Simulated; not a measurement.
# Ti2O4, PBEsol with spin-orbit coupling: a self-consistent calculation at fixed positions

Program: an electronic-structure code (development build), plane waves with its own PAW datasets. The cell is strained, with displaced atoms. It was generated, and needn't be a real material.

## Input

Lengths are in Å, energies in eV and positions fractional. Keys for the starting density, mixing and convergence are left out.

```yaml
crystal:
  lattice:
    - [-1.90787307, 1.96503277, 4.82007119]
    - [1.86526414, -1.84121548, 4.75392071]
    - [1.90469232, 1.83803472, -4.77085674]
  atoms:
    - { symbol: Ti, position: [0.00013689, 0.99851856, 0.00076527], spin: 1, spin_axis: [0.3491, 0.33689, -0.87443] }
    - { symbol: Ti, position: [0.74291745, 0.26226351, 0.50439935], spin: 1, spin_axis: [0.3491, 0.33689, -0.87443] }
    - { symbol: O, position: [0.16544969, 0.18966288, 0.00299506] }
    - { symbol: O, position: [0.90542151, 0.44274237, 0.49852617] }
    - { symbol: O, position: [0.58349627, 0.08214195, 0.51914018] }
    - { symbol: O, position: [0.82630859, 0.8328723, 0.01591678] }
kpoints:
  mp_grid: { grid: [5, 5, 7], shift: [0.5, 0.0, 0.5] }
magnetization:
  noncollinear: true
  spin_orbit: true
scf:
  occupations: { method: fermi_dirac, width: 0.0568 }
hamiltonian:
  pseudopotentials: { kind: paw_fr }
  xc: pbesol
basis:
  ecutwfc: 420
```

## Result

- Free energy: -7195.2886 eV per cell, -1199.2148 eV per atom (its zero depends on the PAW datasets)
- Energy extrapolated to zero smearing: -7195.2886 eV per cell
- Valence electrons: 48
- k-points at the start of the run: 175
- Spin: spinor wavefunctions, with every site's spin moment under 0.01 μB

Electrons near each atom are the smooth valence density's integral over a sphere (radii in Å: Ti 1.40, O 0.95). The spheres may overlap, only waves up to 11 Å⁻¹ are summed, and the values aren't ionic charges.

| Atom | Electrons |
|---|---|
| Ti 1 | 12.98 |
| Ti 2 | 13.09 |
| O 3 | 5.87 |
| O 4 | 5.91 |
| O 5 | 5.87 |
| O 6 | 5.89 |

Long-wave Fourier components of the smooth valence density, as its integral over the cell times exp(-iG·r), in electrons:

| h k l | d, Å | Re | Im |
|---|---|---|---|
| 1 1 -1 | 4.786 | -0.17 | 0.14 |
| 1 0 0 | 3.565 | 12.3 | 13.4 |
| 1 0 -1 | 3.518 | 13.4 | -12.2 |
| 0 1 -1 | 3.503 | 12.4 | 11.6 |
| 0 1 0 | 3.497 | 11.3 | -12.3 |
| 1 -1 0 | 2.679 | 0.11 | -1.01 |
| 0 0 1 | 2.675 | 0.01 | 0.12 |
| 2 1 -1 | 2.476 | -1.79 | 1.50 |
| 2 1 -2 | 2.446 | -1.17 | -2.28 |
| 1 2 -1 | 2.425 | -1.55 | -1.01 |
| 1 2 -2 | 2.413 | -1.72 | 1.58 |
| 2 2 -2 | 2.393 | 7.51 | -0.01 |
| 2 0 -1 | 2.362 | 3.83 | -0.23 |
| 1 1 0 | 2.347 | 3.33 | 0.23 |

This state isn't known to be the ground state.
